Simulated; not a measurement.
# Eu4Pd2Si6, a composed functional: a self-consistent calculation at fixed positions

Program: an electronic-structure code (development build), plane waves with its own PAW datasets. The cell is a slab in vacuum. It was generated, and needn't be a real material.

## Input

Lengths are in Å, energies in eV and positions fractional. Keys for the starting density, mixing and convergence are left out.

```yaml
crystal:
  lattice:
    - [8.285699, 0.0, 0.0]
    - [4.193209, -7.401717, 0.0]
    - [0.0, 0.0, 19.33381599]
  atoms:
    - { symbol: Eu, position: [0.500943, 0.523647, 0.4396442] }
    - { symbol: Eu, position: [0.001971, 0.478708, 0.44063961] }
    - { symbol: Eu, position: [0.497074, 0.012189, 0.45242467] }
    - { symbol: Pd, position: [0.336939, 0.334787, 0.55604813] }
    - { symbol: Pd, position: [0.692716, 0.612786, 0.55481805] }
    - { symbol: Si, position: [0.15037, 0.169662, 0.55814606] }
    - { symbol: Si, position: [0.31787, 0.840134, 0.54581132] }
    - { symbol: Si, position: [0.178137, 0.684014, 0.5603558] }
    - { symbol: Si, position: [0.827772, 0.837754, 0.55224841] }
    - { symbol: Si, position: [0.671601, 0.172708, 0.54564673] }
    - { symbol: Si, position: [0.869833, 0.288936, 0.54635233] }
    - { symbol: Eu, position: [0.976841, 0.006154, 0.44743502] }
kpoints:
  mp_grid: { grid: [3, 3, 1], shift: [0.5, 0.5, 0.0] }
magnetization:
  spin_polarized: false
scf:
  occupations: { method: fermi_dirac }
  lower_state_search: "off"
hamiltonian:
  pseudopotentials: { kind: paw }
  xc:
    exchange: { pbe: { weight: 1.0, kappa: 1.136, mu: 0.1007 } }
    correlation: pbe
efield:
  axis: 3
  dipole_correction: true
basis:
  ecutwfc: 420
```

## Result

- Free energy: -51925.8459 eV per cell, -4327.1538 eV per atom (its zero depends on the PAW datasets)
- Energy extrapolated to zero smearing: -51923.9705 eV per cell
- Valence electrons: 128
- k-points at the start of the run: 5
- Spin: not polarised

Electrons near each atom are the smooth valence density's integral over a sphere (radii in Å: Eu 1.40, Pd 1.40, Si 1.40). The spheres may overlap, only waves up to 11 Å⁻¹ are summed, and the values aren't ionic charges.

| Atom | Electrons |
|---|---|
| Eu 1 | 14.67 |
| Eu 2 | 14.66 |
| Eu 3 | 14.70 |
| Pd 4 | 17.25 |
| Pd 5 | 17.21 |
| Si 6 | 3.50 |
| Si 7 | 3.38 |
| Si 8 | 3.28 |
| Si 9 | 3.11 |
| Si 10 | 3.39 |
| Si 11 | 3.76 |
| Eu 12 | 14.78 |

Long-wave Fourier components of the smooth valence density, as its integral over the cell times exp(-iG·r), in electrons:

| h k l | d, Å | Re | Im |
|---|---|---|---|
| 0 0 1 | 19.334 | -118 | -2.85 |
| 0 0 2 | 9.667 | 92.2 | 5.08 |
| 0 1 0 | 7.402 | -16.4 | -5.47 |
| 1 1 0 | 7.251 | -9.22 | -3.08 |
| 1 0 0 | 7.209 | -10.5 | 2.78 |
| 0 1 1 | 6.912 | 15.4 | 0.89 |
| 0 1 -1 | 6.912 | 13.8 | 9.35 |
| 1 1 1 | 6.789 | 8.23 | -0.96 |
| 1 1 -1 | 6.789 | 9.24 | 6.67 |
| 1 0 1 | 6.755 | 10.6 | -6.47 |
| 1 0 -1 | 6.755 | 9.25 | 0.99 |
| 0 0 3 | 6.445 | -56.9 | -6.65 |
| 0 1 2 | 5.877 | -11.4 | 4.07 |
| 0 1 -2 | 5.877 | -8.39 | -12.4 |

This state isn't known to be the ground state.
